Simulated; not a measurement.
# Zn2GaTlSe4, PBE: a self-consistent calculation at fixed positions

Program: an electronic-structure code (development build), plane waves with its own PAW datasets. The cell is a known structure type with other elements put in, then strained and with its atoms displaced. It was generated, and needn't be a real material.

## Input

Lengths are in Å, energies in eV and positions fractional. Keys for the starting density, mixing and convergence are left out.

```yaml
crystal:
  lattice:
    - [-0.083925, 6.000803, 0.023607]
    - [5.652471, -0.083925, -0.090614]
    - [2.873722, 2.935135, -5.955017]
  atoms:
    - { symbol: Zn, position: [0.735497, 0.236395, 0.51643] }
    - { symbol: Zn, position: [0.244501, 0.780893, 0.490609] }
    - { symbol: Ga, position: [0.005921, 0.981771, 0.992646] }
    - { symbol: Tl, position: [0.52955, 0.497524, 0.992668] }
    - { symbol: Se, position: [0.6303, 0.61526, 0.24397] }
    - { symbol: Se, position: [0.394756, 0.892791, 0.736415] }
    - { symbol: Se, position: [0.133961, 0.130176, 0.247385] }
    - { symbol: Se, position: [0.914795, 0.380665, 0.737624] }
kpoints:
  mp_grid: { grid: [4, 4, 3], shift: [0.0, 0.0, 0.0] }
magnetization:
  spin_polarized: false
scf:
  occupations: { method: cold, width: 0.0214 }
  lower_state_search: "off"
hamiltonian:
  pseudopotentials: { kind: paw }
  xc: pbe
basis:
  ecutwfc: 420
```

## Result

- Free energy: -43743.1526 eV per cell, -5467.8941 eV per atom (its zero depends on the PAW datasets)
- Energy extrapolated to zero smearing: -43743.1526 eV per cell
- Valence electrons: 114
- k-points at the start of the run: 26
- Spin: not polarised

Electrons near each atom are the smooth valence density's integral over a sphere (radii in Å: Zn 1.40, Ga 1.40, Tl 1.40, Se 1.40). The spheres may overlap, only waves up to 11 Å⁻¹ are summed, and the values aren't ionic charges.

| Atom | Electrons |
|---|---|
| Zn 1 | 11.29 |
| Zn 2 | 11.25 |
| Ga 3 | 12.01 |
| Tl 4 | 11.57 |
| Se 5 | 15.19 |
| Se 6 | 15.21 |
| Se 7 | 15.14 |
| Se 8 | 15.13 |

Long-wave Fourier components of the smooth valence density, as its integral over the cell times exp(-iG·r), in electrons:

| h k l | d, Å | Re | Im |
|---|---|---|---|
| 0 0 1 | 5.919 | -0.65 | 1.42 |
| 1 0 0 | 5.367 | 1.27 | -0.23 |
| 1 0 1 | 5.336 | 0.95 | 3.09 |
| 0 1 1 | 5.161 | -0.84 | 2.99 |
| 0 1 0 | 5.038 | 3.61 | -0.78 |
| 1 -1 0 | 4.173 | 0.38 | -4.29 |
| 1 1 1 | 4.055 | -0.34 | -4.05 |
| 1 -1 -1 | 3.456 | 41.6 | 45.4 |
| 1 1 2 | 3.373 | 36.7 | 47.0 |
| 1 -1 1 | 3.366 | 33.0 | -47.1 |
| 1 1 0 | 3.318 | 27.7 | -46.0 |
| 1 0 -1 | 3.308 | 2.80 | 0.48 |
| 1 0 2 | 3.286 | 3.71 | 2.99 |
| 0 1 2 | 3.283 | 1.89 | 2.78 |

This state isn't known to be the ground state.
